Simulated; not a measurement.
# Gd2O6H6, a composed functional: a self-consistent calculation at fixed positions

Program: an electronic-structure code (development build), plane waves with its own PAW datasets. The cell comes from a database entry, at a slightly scaled volume.

## Input

Lengths are in Å, energies in eV and positions fractional. Keys for the starting density, mixing and convergence are left out.

```yaml
crystal:
  lattice:
    - [3.147468, 5.45157, 0.0]
    - [-3.147468, 5.45157, 0.0]
    - [0.0, 0.0, 3.603202]
  atoms:
    - { symbol: Gd, position: [0.6667, 0.6666, 0.25] }
    - { symbol: Gd, position: [0.3334, 0.3333, 0.75] }
    - { symbol: O, position: [0.6033, 0.0837, 0.25] }
    - { symbol: O, position: [0.9163, 0.687, 0.75] }
    - { symbol: O, position: [0.313, 0.6033, 0.25] }
    - { symbol: O, position: [0.3967, 0.9163, 0.75] }
    - { symbol: O, position: [0.0837, 0.313, 0.25] }
    - { symbol: O, position: [0.687, 0.3967, 0.75] }
    - { symbol: H, position: [0.7574, 0.083471, 0.25] }
    - { symbol: H, position: [0.916529, 0.840871, 0.75] }
    - { symbol: H, position: [0.159129, 0.7574, 0.25] }
    - { symbol: H, position: [0.2426, 0.916529, 0.75] }
    - { symbol: H, position: [0.083471, 0.159129, 0.25] }
    - { symbol: H, position: [0.840871, 0.2426, 0.75] }
kpoints:
  mp_grid: { grid: [4, 4, 5], shift: [0.0, 0.0, 0.5] }
magnetization:
  spin_polarized: false
scf:
  occupations: { method: fermi_dirac }
  lower_state_search: standard
hamiltonian:
  pseudopotentials: { kind: paw }
  xc: { exchange: r2scan, correlation: pbe }
basis:
  ecutwfc: 500
```

## Result

- Free energy: -22193.4420 eV per cell, -1585.2459 eV per atom (its zero depends on the PAW datasets)
- Valence electrons: 78
- Spin: not polarised

Electrons near each atom are the smooth valence density's integral over a sphere (radii in Å: Gd 1.40, O 0.95, H 0.66). The spheres may overlap, only waves up to 11 Å⁻¹ are summed, and the values aren't ionic charges.

| Atom | Electrons |
|---|---|
| Gd 1 | 15.67 |
| Gd 2 | 15.67 |
| O 3 | 5.90 |
| O 4 | 5.90 |
| O 5 | 5.90 |
| O 6 | 5.90 |
| O 7 | 5.90 |
| O 8 | 5.90 |
| H 9 | 1.07 |
| H 10 | 1.07 |
| H 11 | 1.07 |
| H 12 | 1.07 |
| H 13 | 1.07 |
| H 14 | 1.07 |

Long-wave Fourier components of the smooth valence density, as its integral over the cell times exp(-iG·r), in electrons:

| h k l | d, Å | Re | Im |
|---|---|---|---|
| 0 1 0 | 5.452 | -16.2 | 0.00 |
| 1 0 0 | 5.452 | -16.2 | 0.00 |
| 1 1 0 | 5.452 | -16.2 | 0.00 |
| 1 -1 0 | 3.147 | 10.6 | -0.01 |
| 1 2 0 | 3.147 | 10.6 | 0.01 |
| 2 1 0 | 3.147 | 10.6 | -0.01 |
| 0 1 1 | 3.006 | 10.3 | 0.04 |
| 0 1 -1 | 3.006 | -10.3 | 0.03 |
| 1 0 1 | 3.006 | 10.3 | 0.03 |
| 1 0 -1 | 3.006 | -10.3 | 0.04 |
| 1 1 1 | 3.006 | -10.3 | -0.03 |
| 1 1 -1 | 3.006 | 10.3 | -0.03 |
| 0 2 0 | 2.726 | -10.1 | -0.01 |
| 2 0 0 | 2.726 | -10.1 | 0.01 |

This state isn't known to be the ground state.
